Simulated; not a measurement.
# BrNa, PBE: a self-consistent calculation at fixed positions

Program: an electronic-structure code (development build), plane waves with its own PAW datasets. The cell is strained, with displaced atoms. It was generated, and needn't be a real material.

## Input

Lengths are in Å, energies in eV and positions fractional. Keys for the starting density, mixing and convergence are left out.

```yaml
crystal:
  lattice:
    - [0.046639, 3.031292, 2.908641]
    - [2.942328, 0.042945, 2.912335]
    - [2.993414, 3.086072, -0.008141]
  atoms:
    - { symbol: Br, position: [0.959539, 0.937411, 0.031112] }
    - { symbol: Na, position: [0.490021, 0.557927, 0.408406] }
kpoints:
  mp_grid: { grid: [5, 5, 5], shift: [0.0, 0.5, 0.0] }
magnetization:
  spin_polarized: false
scf:
  occupations: { method: fermi_dirac }
  lower_state_search: "off"
hamiltonian:
  pseudopotentials: { kind: paw }
  xc: pbe
basis:
  ecutwfc: 420
```

## Result

- Free energy: -4272.5041 eV per cell, -2136.2520 eV per atom (its zero depends on the PAW datasets)
- Energy extrapolated to zero smearing: -4272.5041 eV per cell
- Valence electrons: 16
- k-points at the start of the run: 63
- Spin: not polarised

Electrons near each atom are the smooth valence density's integral over a sphere (radii in Å: Br 1.40, Na 1.40). The spheres may overlap, only waves up to 11 Å⁻¹ are summed, and the values aren't ionic charges.

| Atom | Electrons |
|---|---|
| Br 1 | 6.16 |
| Na 2 | 8.34 |

Long-wave Fourier components of the smooth valence density, as the integral over the cell of the density times exp(-iG·r), in electrons:

| h k l | d, Å | Re | Im |
|---|---|---|---|
| 0 0 1 | 3.465 | -2.26 | -4.56 |
| 1 1 1 | 3.453 | -3.44 | -0.28 |
| 0 1 0 | 3.388 | -3.21 | 3.87 |
| 1 0 0 | 3.383 | -3.50 | 0.47 |
| 1 0 1 | 3.036 | 8.32 | 4.16 |
| 0 1 1 | 2.943 | 9.19 | 1.93 |
| 1 1 0 | 2.914 | 8.44 | -0.30 |
| 1 1 2 | 2.149 | 4.74 | 4.49 |
| 0 1 -1 | 2.107 | 4.07 | -3.93 |
| 2 1 1 | 2.098 | 5.92 | 2.45 |
| 1 -1 0 | 2.080 | 5.91 | 2.15 |
| 1 0 -1 | 2.072 | 5.57 | -2.29 |
| 1 2 1 | 2.070 | 6.03 | 0.18 |
| 1 0 2 | 1.837 | -1.34 | -4.74 |

This state isn't known to be the ground state.
